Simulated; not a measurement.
# F6PdCs2, PBEsol: a self-consistent calculation at fixed positions

Program: an electronic-structure code (development build), plane waves with its own PAW datasets. The cell is strained, with displaced atoms. It was generated, and needn't be a real material.

## Input

Lengths are in Å, energies in eV and positions fractional. Keys for the starting density, mixing and convergence are left out.

```yaml
crystal:
  lattice:
    - [0.089771, 4.414685, 4.620087]
    - [4.541439, 0.005732, 4.704126]
    - [4.610108, 4.567392, -0.062936]
  atoms:
    - { symbol: F, position: [0.794395, 0.204519, 0.210027] }
    - { symbol: F, position: [0.205209, 0.800089, 0.216667] }
    - { symbol: F, position: [0.2096, 0.799496, 0.790416] }
    - { symbol: F, position: [0.783181, 0.202268, 0.787812] }
    - { symbol: F, position: [0.198396, 0.21451, 0.784777] }
    - { symbol: F, position: [0.787061, 0.792482, 0.211957] }
    - { symbol: Pd, position: [0.988621, 0.007808, 0.001213] }
    - { symbol: Cs, position: [0.243493, 0.246022, 0.259401] }
    - { symbol: Cs, position: [0.743489, 0.754648, 0.756744] }
kpoints:
  mp_grid: { grid: [4, 4, 4], shift: [0.0, 0.0, 0.0] }
magnetization:
  spin_polarized: false
scf:
  occupations: { method: fermi_dirac, width: 0.0127 }
  lower_state_search: "off"
hamiltonian:
  pseudopotentials: { kind: paw }
  xc: pbesol
basis:
  ecutwfc: 420
```

## Result

- Free energy: -22883.3685 eV per cell, -2542.5965 eV per atom (its zero depends on the PAW datasets)
- Energy extrapolated to zero smearing: -22883.3685 eV per cell
- Valence electrons: 78
- k-points at the start of the run: 36
- Spin: not polarised

Electrons near each atom are the smooth valence density's integral over a sphere (radii in Å: F 0.96, Pd 1.40, Cs 1.40). The spheres may overlap, only waves up to 11 Å⁻¹ are summed, and the values aren't ionic charges.

| Atom | Electrons |
|---|---|
| F 1 | 6.71 |
| F 2 | 6.66 |
| F 3 | 6.68 |
| F 4 | 6.68 |
| F 5 | 6.65 |
| F 6 | 6.65 |
| Pd 7 | 18.27 |
| Cs 8 | 6.68 |
| Cs 9 | 6.68 |

Long-wave Fourier components of the smooth valence density, as its integral over the cell times exp(-iG·r), in electrons:

| h k l | d, Å | Re | Im |
|---|---|---|---|
| 0 0 1 | 5.386 | 24.2 | -0.12 |
| 1 1 1 | 5.289 | 24.4 | 0.29 |
| 0 1 0 | 5.274 | 26.3 | -0.85 |
| 1 0 0 | 5.148 | 25.0 | 1.27 |
| 1 1 0 | 4.692 | 17.9 | -0.32 |
| 0 1 1 | 4.529 | 18.1 | -0.51 |
| 1 0 1 | 4.484 | 17.6 | 1.29 |
| 0 1 -1 | 3.295 | 10.6 | -0.02 |
| 1 2 1 | 3.267 | 11.0 | -0.17 |
| 1 0 -1 | 3.250 | 10.4 | 1.91 |
| 1 1 2 | 3.244 | 9.90 | 0.41 |
| 2 1 1 | 3.191 | 9.99 | -0.51 |
| 1 -1 0 | 3.132 | 10.3 | 2.02 |
| 1 1 -1 | 2.839 | 9.05 | 0.32 |

This state isn't known to be the ground state.
